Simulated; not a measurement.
# Y4BaNi2O10, a composed functional +U: a self-consistent calculation at fixed positions

Program: an electronic-structure code (development build), plane waves with its own PAW datasets. The cell is a crystal's, with a point defect. It was generated, and needn't be a real material.

## Input

Lengths are in Å, energies in eV and positions fractional. Keys for the starting density, mixing and convergence are left out.

```yaml
crystal:
  lattice:
    - [-0.000232, 5.700315, -0.009296]
    - [7.468154, -0.000302, 0.015411]
    - [1.855304, 2.859229, -5.622466]
  atoms:
    - { symbol: "Y", position: [0.713471, 0.109302, 0.611899] }
    - { symbol: "Y", position: [0.686424, 0.594988, 0.606085] }
    - { symbol: "Y", position: [0.311499, 0.388216, 0.420658] }
    - { symbol: "Y", position: [0.304639, 0.894138, 0.427419] }
    - { symbol: Ba, position: [0.977881, 0.999881, 0.977781] }
    - { symbol: Ni, position: [0.500435, 0.258548, 0.996666], spin: 2.0 }
    - { symbol: Ni, position: [0.48757, 0.761738, 0.000244], spin: 2.0 }
    - { symbol: O, position: [0.152384, 0.216527, 0.266417] }
    - { symbol: O, position: [0.122608, 0.666278, 0.303056] }
    - { symbol: O, position: [0.577378, 0.148625, 0.28941] }
    - { symbol: O, position: [0.592063, 0.673826, 0.316531] }
    - { symbol: O, position: [0.911872, 0.337649, 0.665503] }
    - { symbol: O, position: [0.879949, 0.837085, 0.687639] }
    - { symbol: O, position: [0.40146, 0.322281, 0.722742] }
    - { symbol: O, position: [0.409717, 0.814678, 0.690968] }
    - { symbol: O, position: [0.494165, 0.994569, 0.987345] }
    - { symbol: O, position: [0.51334, 0.518461, 0.979197] }
kpoints:
  mp_grid: { grid: [4, 3, 3], shift: [0.5, 0.5, 0.0] }
magnetization:
  spin_polarized: true
scf:
  occupations: { method: fermi_dirac, width: 0.0165 }
hamiltonian:
  pseudopotentials: { kind: paw }
  xc: { exchange: r2scan, correlation: pbe }
  hubbard:
    projectors: all-electron-ortho-atomic
    sites: [{ species: Ni, l: d, u_eff: 6.64 }]
basis:
  ecutwfc: 500
```

## Result

- Free energy: -38793.0093 eV per cell, -2281.9417 eV per atom (its zero depends on the PAW datasets)
- Energy extrapolated to zero smearing: -38793.0062 eV per cell
- Valence electrons: 150
- k-points at the start of the run: 18
- Spin: collinear
- Total spin moment of the cell: about 2.0 μB

Electrons near each atom are the smooth valence density's integral over a sphere (radii in Å: Y 1.40, Ba 1.40, Ni 1.38, O 0.95). The spheres may overlap, only waves up to 11 Å⁻¹ are summed, and the values aren't ionic charges. The spin moments are the program's own, from other spheres that don't overlap.

| Atom | Electrons | Spin moment, μB |
|---|---|---|
| Y 1 | 9.06 | 0.00 |
| Y 2 | 9.17 | 0.00 |
| Y 3 | 9.10 | 0.01 |
| Y 4 | 9.25 | 0.00 |
| Ba 5 | 7.37 | 0.00 |
| Ni 6 | 17.90 | 1.62 |
| Ni 7 | 18.23 | 1.44 |
| O 8 | 5.66 | -0.28 |
| O 9 | 5.63 | -0.31 |
| O 10 | 5.72 | -0.14 |
| O 11 | 5.71 | -0.15 |
| O 12 | 5.77 | -0.04 |
| O 13 | 5.74 | -0.06 |
| O 14 | 5.76 | -0.01 |
| O 15 | 5.78 | -0.03 |
| O 16 | 5.94 | -0.06 |
| O 17 | 5.80 | -0.22 |

Long-wave Fourier components of the smooth valence density, as its integral over the cell times exp(-iG·r), in electrons:

| h k l | d, Å | Re | Im |
|---|---|---|---|
| 0 1 0 | 7.096 | 6.64 | -0.08 |
| 0 0 1 | 5.622 | 8.43 | 4.80 |
| 0 1 1 | 5.279 | 7.75 | -0.05 |
| 1 0 1 | 5.091 | -47.1 | 0.06 |
| 1 0 0 | 5.077 | -49.9 | -2.11 |
| 1 1 1 | 4.442 | 6.52 | 6.48 |
| 1 -1 0 | 4.438 | 4.99 | 3.21 |
| 1 -1 1 | 3.887 | 4.10 | 1.56 |
| 1 1 0 | 3.877 | 2.67 | -0.21 |
| 0 1 -1 | 3.860 | 6.66 | -1.97 |
| 0 2 0 | 3.548 | -30.6 | 4.52 |
| 0 2 1 | 3.539 | -29.1 | 2.61 |
| 1 1 2 | 3.192 | 4.16 | -4.92 |
| 1 -1 -1 | 3.184 | 3.71 | -2.61 |

This state isn't known to be the ground state.
